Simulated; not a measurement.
# Zr2Ir4, a composed functional: a self-consistent calculation at fixed positions

Program: an electronic-structure code (development build), plane waves with its own PAW datasets. The cell matches entry 1538981 of the Crystallography Open Database, at 1.006 times its volume per atom.

## Input

Lengths are in Å, energies in eV and positions fractional. Keys for the starting density, mixing and convergence are left out.

```yaml
crystal:
  lattice:
    - [0.0, 3.68028894, 3.68028894]
    - [3.68028894, 0.0, 3.68028894]
    - [3.68028894, 3.68028894, 0.0]
  atoms:
    - { symbol: Zr, position: [0.0, 0.0, 0.0] }
    - { symbol: Zr, position: [0.25, 0.25, 0.25] }
    - { symbol: Ir, position: [0.625, 0.625, 0.625] }
    - { symbol: Ir, position: [0.125, 0.625, 0.625] }
    - { symbol: Ir, position: [0.625, 0.625, 0.125] }
    - { symbol: Ir, position: [0.625, 0.125, 0.625] }
kpoints:
  mp_grid: { grid: [4, 4, 4], shift: [0.0, 0.0, 0.0] }
magnetization:
  spin_polarized: false
scf:
  occupations: { method: fermi_dirac }
  lower_state_search: "off"
hamiltonian:
  pseudopotentials: { kind: paw }
  xc: { exchange: { slater: 0.53, pbe: 0.47 }, correlation: pbesol }
basis:
  ecutwfc: 420
```

## Result

- Free energy: -55262.4683 eV per cell, -9210.4114 eV per atom (its zero depends on the PAW datasets)
- Energy extrapolated to zero smearing: -55262.3692 eV per cell
- Valence electrons: 92
- k-points at the start of the run: 8
- Spin: not polarised

Electrons near each atom are the smooth valence density's integral over a sphere (radii in Å: Zr 1.40, Ir 1.40). The spheres may overlap, only waves up to 11 Å⁻¹ are summed, and the values aren't ionic charges.

| Atom | Electrons |
|---|---|
| Zr 1 | 10.01 |
| Zr 2 | 10.01 |
| Ir 3 | 16.29 |
| Ir 4 | 16.29 |
| Ir 5 | 16.29 |
| Ir 6 | 16.29 |

Long-wave Fourier components of the smooth valence density, as its integral over the cell times exp(-iG·r), in electrons:

| h k l | d, Å | Re | Im |
|---|---|---|---|
| 0 0 1 | 4.250 | -10.0 | 10.0 |
| 0 1 0 | 4.250 | -10.0 | 10.0 |
| 1 0 0 | 4.250 | -10.0 | 10.0 |
| 1 1 1 | 4.250 | -10.0 | -10.0 |
| 0 1 -1 | 2.602 | 9.65 | 0.00 |
| 1 0 -1 | 2.602 | 9.65 | 0.00 |
| 1 1 2 | 2.602 | 9.65 | 0.00 |
| 1 2 1 | 2.602 | 9.65 | 0.00 |
| 1 -1 0 | 2.602 | 9.65 | 0.00 |
| 2 1 1 | 2.602 | 9.65 | 0.00 |
| 1 2 2 | 2.219 | 13.4 | -13.4 |
| 2 1 2 | 2.219 | 13.4 | -13.4 |
| 0 1 2 | 2.219 | 13.4 | 13.4 |
| 0 2 1 | 2.219 | 13.4 | 13.4 |

This state isn't known to be the ground state.
